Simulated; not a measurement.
# Mo2As4Ca4Au4Pb2, a composed functional: a self-consistent calculation at fixed positions

Program: an electronic-structure code (development build), plane waves with its own PAW datasets. The cell is a stack of two films. It was generated, and needn't be a real material.

## Input

Lengths are in Å, energies in eV and positions fractional. Keys for the starting density, mixing and convergence are left out.

```yaml
crystal:
  lattice:
    - [3.584228, 0.000266, -0.006917]
    - [0.000588, 7.968097, 0.019431]
    - [-0.02438, 0.030973, 12.678625]
  atoms:
    - { symbol: Mo, position: [0.623387, 0.513563, 0.093793] }
    - { symbol: Mo, position: [0.185245, 0.982542, 0.192437] }
    - { symbol: As, position: [0.213058, 0.658209, 0.194224] }
    - { symbol: As, position: [0.738427, 0.838082, 0.086889] }
    - { symbol: As, position: [0.653895, 0.275682, 0.214705] }
    - { symbol: As, position: [0.129769, 0.181747, 0.057358] }
    - { symbol: Ca, position: [0.225391, 0.132221, 0.812345] }
    - { symbol: Ca, position: [0.294925, 0.271618, 0.472711] }
    - { symbol: Ca, position: [0.190354, 0.749764, 0.554923] }
    - { symbol: Ca, position: [0.213895, 0.608422, 0.913784] }
    - { symbol: Au, position: [0.725156, 0.556427, 0.435675] }
    - { symbol: Au, position: [0.692119, 0.835143, 0.770237] }
    - { symbol: Au, position: [0.720516, 0.325281, 0.945767] }
    - { symbol: Au, position: [0.709121, 0.085547, 0.605976] }
    - { symbol: Pb, position: [0.707824, 0.907863, 0.357125] }
    - { symbol: Pb, position: [0.706291, 0.470917, 0.670567] }
kpoints:
  mp_grid: { grid: [5, 3, 2], shift: [0.5, 0.0, 0.5] }
magnetization:
  spin_polarized: false
scf:
  occupations: { method: methfessel_paxton, width: 0.0241 }
  lower_state_search: "off"
hamiltonian:
  pseudopotentials: { kind: paw }
  xc: { exchange: { rpbe: 0.43, rpw86: 0.57 }, correlation: pbe }
basis:
  ecutwfc: 420
```

## Result

- Free energy: -113516.9825 eV per cell, -7094.8114 eV per atom (its zero depends on the PAW datasets)
- Energy extrapolated to zero smearing: -113516.9823 eV per cell
- Valence electrons: 232
- k-points at the start of the run: 15
- Spin: not polarised

Electrons near each atom are the smooth valence density's integral over a sphere (radii in Å: Mo 1.40, As 1.40, Ca 1.40, Au 1.40, Pb 1.40). The spheres may overlap, only waves up to 11 Å⁻¹ are summed, and the values aren't ionic charges.

| Atom | Electrons |
|---|---|
| Mo 1 | 13.07 |
| Mo 2 | 12.93 |
| As 3 | 14.38 |
| As 4 | 14.32 |
| As 5 | 14.03 |
| As 6 | 14.36 |
| Ca 7 | 8.50 |
| Ca 8 | 8.55 |
| Ca 9 | 8.55 |
| Ca 10 | 8.57 |
| Au 11 | 17.89 |
| Au 12 | 17.82 |
| Au 13 | 18.23 |
| Au 14 | 17.85 |
| Pb 15 | 12.14 |
| Pb 16 | 12.06 |

Long-wave Fourier components of the smooth valence density, as its integral over the cell times exp(-iG·r), in electrons:

| h k l | d, Å | Re | Im |
|---|---|---|---|
| 0 0 1 | 12.678 | 17.2 | -15.5 |
| 0 1 0 | 7.968 | -1.22 | -0.09 |
| 0 1 1 | 6.761 | 1.73 | -6.99 |
| 0 1 -1 | 6.731 | -8.66 | -15.0 |
| 0 0 2 | 6.339 | 5.13 | -31.5 |
| 0 1 2 | 4.973 | -23.9 | -30.1 |
| 0 1 -2 | 4.949 | -20.8 | -6.68 |
| 0 0 3 | 4.226 | -18.9 | -11.9 |
| 0 2 0 | 3.984 | -6.69 | -2.19 |
| 0 2 1 | 3.806 | -22.0 | 11.3 |
| 0 2 -1 | 3.796 | -19.2 | 10.1 |
| 0 1 3 | 3.741 | 25.1 | -13.1 |
| 0 1 -3 | 3.726 | -24.2 | -14.7 |
| 1 0 0 | 3.584 | -14.3 | 43.7 |

This state isn't known to be the ground state.
